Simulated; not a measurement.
# Li2HfTeO6, PBE: a self-consistent calculation at fixed positions

Program: an electronic-structure code (development build), plane waves with its own PAW datasets. The cell is a known structure type with other elements put in, at an estimated volume. It was generated, and needn't be a real material.

## Input

Lengths are in Å, energies in eV and positions fractional. Keys for the starting density, mixing and convergence are left out.

```yaml
crystal:
  lattice:
    - [5.267189, 0.0, 0.0]
    - [-2.633594, 4.561526, 0.0]
    - [-2.633594, 1.520509, 4.70062]
  atoms:
    - { symbol: Li, position: [0.29, 0.71, 0.87] }
    - { symbol: Li, position: [0.76, 0.24, 0.28] }
    - { symbol: Hf, position: [0.993, 0.007, 0.979] }
    - { symbol: Te, position: [0.5, 0.5, 0.5] }
    - { symbol: O, position: [0.126, 0.278, 0.231] }
    - { symbol: O, position: [0.722, 0.617, 0.231] }
    - { symbol: O, position: [0.383, 0.874, 0.231] }
    - { symbol: O, position: [0.228, 0.386, 0.728] }
    - { symbol: O, position: [0.614, 0.114, 0.728] }
    - { symbol: O, position: [0.886, 0.772, 0.728] }
kpoints:
  mp_grid: { grid: [4, 4, 4], shift: [0.0, 0.0, 0.5] }
magnetization:
  spin_polarized: false
scf:
  occupations: { method: gaussian, width: 0.094 }
  lower_state_search: "off"
hamiltonian:
  pseudopotentials: { kind: paw }
  xc: pbe
basis:
  ecutwfc: 420
```

## Result

- Free energy: -26520.8247 eV per cell, -2652.0825 eV per atom (its zero depends on the PAW datasets)
- Energy extrapolated to zero smearing: -26520.8247 eV per cell
- Valence electrons: 84
- k-points at the start of the run: 12
- Spin: not polarised

Electrons near each atom are the smooth valence density's integral over a sphere (radii in Å: Li 1.40, Hf 1.40, Te 1.40, O 0.95). The spheres may overlap, only waves up to 11 Å⁻¹ are summed, and the values aren't ionic charges.

| Atom | Electrons |
|---|---|
| Li 1 | 3.27 |
| Li 2 | 3.30 |
| Hf 3 | 24.50 |
| Te 4 | 14.50 |
| O 5 | 5.73 |
| O 6 | 5.73 |
| O 7 | 5.73 |
| O 8 | 5.73 |
| O 9 | 5.73 |
| O 10 | 5.73 |

Long-wave Fourier components of the smooth valence density, as its integral over the cell times exp(-iG·r), in electrons:

| h k l | d, Å | Re | Im |
|---|---|---|---|
| 0 0 1 | 4.701 | 9.92 | 2.10 |
| 1 0 0 | 4.340 | 8.33 | 0.54 |
| 1 -1 -1 | 4.340 | 8.33 | -0.54 |
| 0 1 0 | 4.340 | 8.33 | -0.54 |
| 1 -1 0 | 3.830 | 29.9 | 5.27 |
| 0 1 1 | 3.830 | 29.9 | 5.27 |
| 1 0 -1 | 3.830 | 29.9 | -5.27 |
| 1 0 1 | 2.789 | 24.2 | 2.02 |
| 0 1 -1 | 2.789 | 24.2 | -2.02 |
| 1 -1 -2 | 2.789 | 24.2 | -2.02 |
| 1 -2 -1 | 2.634 | 15.8 | 0.30 |
| 2 -1 -1 | 2.634 | 15.8 | -0.30 |
| 1 1 0 | 2.634 | 15.8 | 0.30 |
| 0 1 2 | 2.399 | 6.14 | 4.09 |

This state isn't known to be the ground state.
